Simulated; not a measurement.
# YNiO3, a composed functional: a self-consistent calculation at fixed positions

Program: an electronic-structure code (development build), plane waves with its own PAW datasets. The cell is a known structure type with other elements put in, at an estimated volume. It was generated, and needn't be a real material.

## Input

Lengths are in Å, energies in eV and positions fractional. Keys for the starting density, mixing and convergence are left out.

```yaml
crystal:
  lattice:
    - [3.78894416, 0.0, 0.0]
    - [0.0, 3.78894416, 0.0]
    - [0.0, 0.0, 3.78894416]
  atoms:
    - { symbol: "Y", position: [0.5, 0.5, 0.5] }
    - { symbol: Ni, position: [0.0, 0.0, 0.0], spin: 2.0 }
    - { symbol: O, position: [0.0, 0.5, 0.0] }
    - { symbol: O, position: [0.5, 0.0, 0.0] }
    - { symbol: O, position: [0.0, 0.0, 0.5] }
kpoints:
  mp_grid: { grid: [5, 5, 5], shift: [0, 0, 0] }
magnetization:
  spin_polarized: true
scf:
  occupations: { method: fermi_dirac }
hamiltonian:
  pseudopotentials: { kind: paw }
  xc:
    exchange: hjs_pbesol
    correlation: pbesol
    exx: { coeff: 0.297, omega: 0.224 }
basis:
  ecutwfc: 420
```

## Result

- Free energy: -11321.9815 eV per cell, -2264.3963 eV per atom (its zero depends on the PAW datasets)
- Energy extrapolated to zero smearing: -11321.9745 eV per cell
- Valence electrons: 47
- k-points at the start of the run: 10
- Spin: collinear
- Total spin moment of the cell: about -0.1 μB

Electrons near each atom are the smooth valence density's integral over a sphere (radii in Å: Y 1.40, Ni 1.38, O 0.95). The spheres may overlap, only waves up to 11 Å⁻¹ are summed, and the values aren't ionic charges. The spin moments are the program's own, from other spheres that don't overlap.

| Atom | Electrons | Spin moment, μB |
|---|---|---|
| Y 1 | 8.53 | 0.00 |
| Ni 2 | 18.96 | -0.14 |
| O 3 | 5.71 | 0.02 |
| O 4 | 5.71 | 0.02 |
| O 5 | 5.71 | 0.02 |

Long-wave Fourier components of the smooth valence density, as the integral over the cell of the density times exp(-iG·r), in electrons:

| h k l | d, Å | Re | Im |
|---|---|---|---|
| 0 0 1 | 3.789 | 13.4 | 0.00 |
| 0 1 0 | 3.789 | 13.4 | 0.00 |
| 1 0 0 | 3.789 | 13.4 | 0.00 |
| 0 1 1 | 2.679 | 13.0 | 0.00 |
| 0 1 -1 | 2.679 | 13.0 | 0.00 |
| 1 0 1 | 2.679 | 13.0 | 0.00 |
| 1 0 -1 | 2.679 | 13.0 | 0.00 |
| 1 1 0 | 2.679 | 13.0 | 0.00 |
| 1 -1 0 | 2.679 | 13.0 | 0.00 |
| 1 1 1 | 2.188 | -2.31 | 0.00 |
| 1 1 -1 | 2.188 | -2.31 | 0.00 |
| 1 -1 1 | 2.188 | -2.31 | 0.00 |
| 1 -1 -1 | 2.188 | -2.31 | 0.00 |
| 0 0 2 | 1.895 | 20.8 | 0.00 |

A later search on this cell and these settings reached a state 108 meV per atom lower, so the state above isn't the ground state.
